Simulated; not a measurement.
# Si2Ru3La, r2SCAN: a self-consistent calculation at fixed positions

Program: an electronic-structure code (development build), plane waves with its own PAW datasets. The cell is a known structure type with other elements put in, at an estimated volume. It was generated, and needn't be a real material.

## Input

Lengths are in Å, energies in eV and positions fractional. Keys for the starting density, mixing and convergence are left out.

```yaml
crystal:
  lattice:
    - [2.981067, 5.163357, 0.0]
    - [-2.981067, 5.163357, 0.0]
    - [0.0, 0.0, 3.197533]
  atoms:
    - { symbol: Si, position: [0.3333, 0.3334, 0.0] }
    - { symbol: Si, position: [0.6666, 0.6667, 0.0] }
    - { symbol: Ru, position: [0.5, 0.5, 0.5] }
    - { symbol: Ru, position: [0.5, 0.0, 0.5] }
    - { symbol: Ru, position: [0.0, 0.5, 0.5] }
    - { symbol: La, position: [0.0, 0.0, 0.0] }
kpoints:
  mp_grid: { grid: [4, 4, 6], shift: [0.0, 0.0, 0.5] }
magnetization:
  spin_polarized: false
scf:
  occupations: { method: fermi_dirac }
  lower_state_search: "off"
hamiltonian:
  pseudopotentials: { kind: paw }
  xc: r2scan
basis:
  ecutwfc: 500
```

## Result

- Free energy: -25219.0940 eV per cell, -4203.1823 eV per atom (its zero depends on the PAW datasets)
- Energy extrapolated to zero smearing: -25219.0661 eV per cell
- Valence electrons: 67
- k-points at the start of the run: 21
- Spin: not polarised

Electrons near each atom are the smooth valence density's integral over a sphere (radii in Å: Si 1.40, Ru 1.40, La 1.40). The spheres may overlap, only waves up to 11 Å⁻¹ are summed, and the values aren't ionic charges.

| Atom | Electrons |
|---|---|
| Si 1 | 4.33 |
| Si 2 | 4.33 |
| Ru 3 | 15.51 |
| Ru 4 | 15.51 |
| Ru 5 | 15.51 |
| La 6 | 8.22 |

Long-wave Fourier components of the smooth valence density, as its integral over the cell times exp(-iG·r), in electrons:

| h k l | d, Å | Re | Im |
|---|---|---|---|
| 0 1 0 | 5.163 | -8.52 | 0.00 |
| 1 0 0 | 5.163 | -8.52 | 0.00 |
| 1 1 0 | 5.163 | -8.52 | 0.00 |
| 0 0 1 | 3.197 | -23.8 | 0.00 |
| 1 -1 0 | 2.981 | -3.82 | 0.00 |
| 1 2 0 | 2.981 | -3.82 | 0.00 |
| 2 1 0 | 2.981 | -3.82 | 0.00 |
| 0 1 1 | 2.719 | 11.3 | 0.00 |
| 0 1 -1 | 2.719 | 11.3 | 0.00 |
| 1 0 1 | 2.719 | 11.3 | 0.00 |
| 1 0 -1 | 2.719 | 11.3 | 0.00 |
| 1 1 1 | 2.719 | 11.3 | 0.00 |
| 1 1 -1 | 2.719 | 11.3 | 0.00 |
| 0 2 0 | 2.582 | 27.0 | 0.00 |

This state isn't known to be the ground state.
